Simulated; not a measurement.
# Ca3, B3LYP5: a self-consistent calculation at fixed positions

Program: an electronic-structure code (development build), plane waves with its own PAW datasets. The system is an isolated atom, molecule or cluster in a periodic box.

## Input

Lengths are in Å, energies in eV and positions fractional. Keys for the starting density, mixing and convergence are left out.

```yaml
crystal:
  lattice:
    - [11.572781, 0.0, 0.0]
    - [0.0, 11.572781, 0.0]
    - [0.0, 0.0, 11.572781]
  atoms:
    - { symbol: Ca, position: [0.5, 0.5, 0.5] }
    - { symbol: Ca, position: [0.5, 0.30619256, 0.30619256] }
    - { symbol: Ca, position: [0.30619256, 0.30619256, 0.5] }
kpoints:
  mp_grid: { grid: [1, 1, 1], shift: [0, 0, 0] }
magnetization:
  spin_polarized: false
scf:
  occupations: { method: fermi_dirac }
hamiltonian:
  pseudopotentials: { kind: paw }
  xc: b3lyp5
basis:
  ecutwfc: 420
```

## Result

- Free energy: -5457.9152 eV per cell, -1819.3051 eV per atom (its zero depends on the PAW datasets)
- Valence electrons: 30
- k-points at the start of the run: 1
- Spin: not polarised

Electrons near each atom are the smooth valence density's integral over a sphere (radii in Å: Ca 1.40). The spheres may overlap, only waves up to 11 Å⁻¹ are summed, and the values aren't ionic charges.

| Atom | Electrons |
|---|---|
| Ca 1 | 8.35 |
| Ca 2 | 8.35 |
| Ca 3 | 8.35 |

Long-wave Fourier components of the smooth valence density, as its integral over the cell times exp(-iG·r), in electrons:

| h k l | d, Å | Re | Im |
|---|---|---|---|
| 0 0 1 | 11.573 | -22.1 | -8.86 |
| 0 1 0 | 11.573 | -15.9 | -17.6 |
| 1 0 0 | 11.573 | -22.1 | -8.86 |
| 0 1 1 | 8.183 | 5.21 | 14.1 |
| 0 1 -1 | 8.183 | 20.9 | 8.42 |
| 1 0 1 | 8.183 | 15.1 | 16.8 |
| 1 0 -1 | 8.183 | 15.1 | 0.00 |
| 1 1 0 | 8.183 | 5.21 | 14.1 |
| 1 -1 0 | 8.183 | 20.9 | -8.42 |
| 1 1 1 | 6.681 | 4.22 | -11.0 |
| 1 1 -1 | 6.681 | -10.4 | -5.67 |
| 1 -1 1 | 6.681 | -25.6 | 0.01 |
| 1 -1 -1 | 6.681 | -10.4 | 5.67 |
| 0 0 2 | 5.786 | 9.94 | 5.41 |

This state isn't known to be the ground state.
